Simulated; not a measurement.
# Cu6As2S8, RPBE: a self-consistent calculation at fixed positions

Program: an electronic-structure code (development build), plane waves with its own PAW datasets. The cell is strained, with displaced atoms. It was generated, and needn't be a real material.

## Input

Lengths are in Å, energies in eV and positions fractional. Keys for the starting density, mixing and convergence are left out.

```yaml
crystal:
  lattice:
    - [7.29369, 0.046231, 0.008922]
    - [0.040168, 6.28977, -0.001947]
    - [0.007405, -0.00186, 5.936443]
  atoms:
    - { symbol: Cu, position: [0.00041, 0.162694, 0.497532] }
    - { symbol: Cu, position: [0.50287, 0.834713, 0.99698] }
    - { symbol: Cu, position: [0.250003, 0.322842, 0.000412] }
    - { symbol: Cu, position: [0.250471, 0.673834, 0.508452] }
    - { symbol: Cu, position: [0.751675, 0.321317, 0.005704] }
    - { symbol: Cu, position: [0.743169, 0.676052, 0.504513] }
    - { symbol: As, position: [0.00401, 0.833634, 0.999755] }
    - { symbol: As, position: [0.498476, 0.173669, 0.500981] }
    - { symbol: S, position: [0.008519, 0.818987, 0.358987] }
    - { symbol: S, position: [0.502059, 0.181416, 0.865484] }
    - { symbol: S, position: [0.001397, 0.14374, 0.876959] }
    - { symbol: S, position: [0.499086, 0.849943, 0.377422] }
    - { symbol: S, position: [0.259021, 0.33942, 0.377927] }
    - { symbol: S, position: [0.243228, 0.663059, 0.880641] }
    - { symbol: S, position: [0.737356, 0.334264, 0.379514] }
    - { symbol: S, position: [0.74759, 0.664647, 0.87875] }
kpoints:
  mp_grid: { grid: [3, 3, 3], shift: [0.0, 0.0, 0.5] }
magnetization:
  spin_polarized: false
scf:
  occupations: { method: fermi_dirac, width: 0.1279 }
  lower_state_search: "off"
hamiltonian:
  pseudopotentials: { kind: paw }
  xc: rpbe
basis:
  ecutwfc: 420
```

## Result

- Free energy: -56751.8422 eV per cell, -3546.9901 eV per atom (its zero depends on the PAW datasets)
- Energy extrapolated to zero smearing: -56751.8250 eV per cell
- Valence electrons: 192
- k-points at the start of the run: 14
- Spin: not polarised

Electrons near each atom are the smooth valence density's integral over a sphere (radii in Å: Cu 1.40, As 1.40, S 1.32). The spheres may overlap, only waves up to 11 Å⁻¹ are summed, and the values aren't ionic charges.

| Atom | Electrons |
|---|---|
| Cu 1 | 18.76 |
| Cu 2 | 18.88 |
| Cu 3 | 18.99 |
| Cu 4 | 19.04 |
| Cu 5 | 18.98 |
| Cu 6 | 18.93 |
| As 7 | 14.75 |
| As 8 | 14.75 |
| S 9 | 5.69 |
| S 10 | 5.69 |
| S 11 | 5.71 |
| S 12 | 5.65 |
| S 13 | 5.64 |
| S 14 | 5.65 |
| S 15 | 5.64 |
| S 16 | 5.59 |

Long-wave Fourier components of the smooth valence density, as its integral over the cell times exp(-iG·r), in electrons:

| h k l | d, Å | Re | Im |
|---|---|---|---|
| 1 0 0 | 7.293 | -1.22 | -0.49 |
| 0 1 0 | 6.289 | -0.62 | -0.28 |
| 0 0 1 | 5.936 | 0.20 | 0.76 |
| 1 1 0 | 4.793 | 1.52 | -6.30 |
| 1 -1 0 | 4.733 | 1.27 | 6.96 |
| 1 0 1 | 4.610 | -6.40 | -0.47 |
| 1 0 -1 | 4.598 | -7.76 | 0.98 |
| 0 1 -1 | 4.319 | 2.53 | -9.02 |
| 0 1 1 | 4.316 | -0.69 | -9.41 |
| 1 1 1 | 3.731 | -5.03 | -0.05 |
| 1 1 -1 | 3.727 | -4.70 | 0.29 |
| 1 -1 1 | 3.705 | -5.76 | 0.46 |
| 1 -1 -1 | 3.697 | -4.48 | -0.50 |
| 2 0 0 | 3.647 | -9.38 | -2.96 |

This state isn't known to be the ground state.
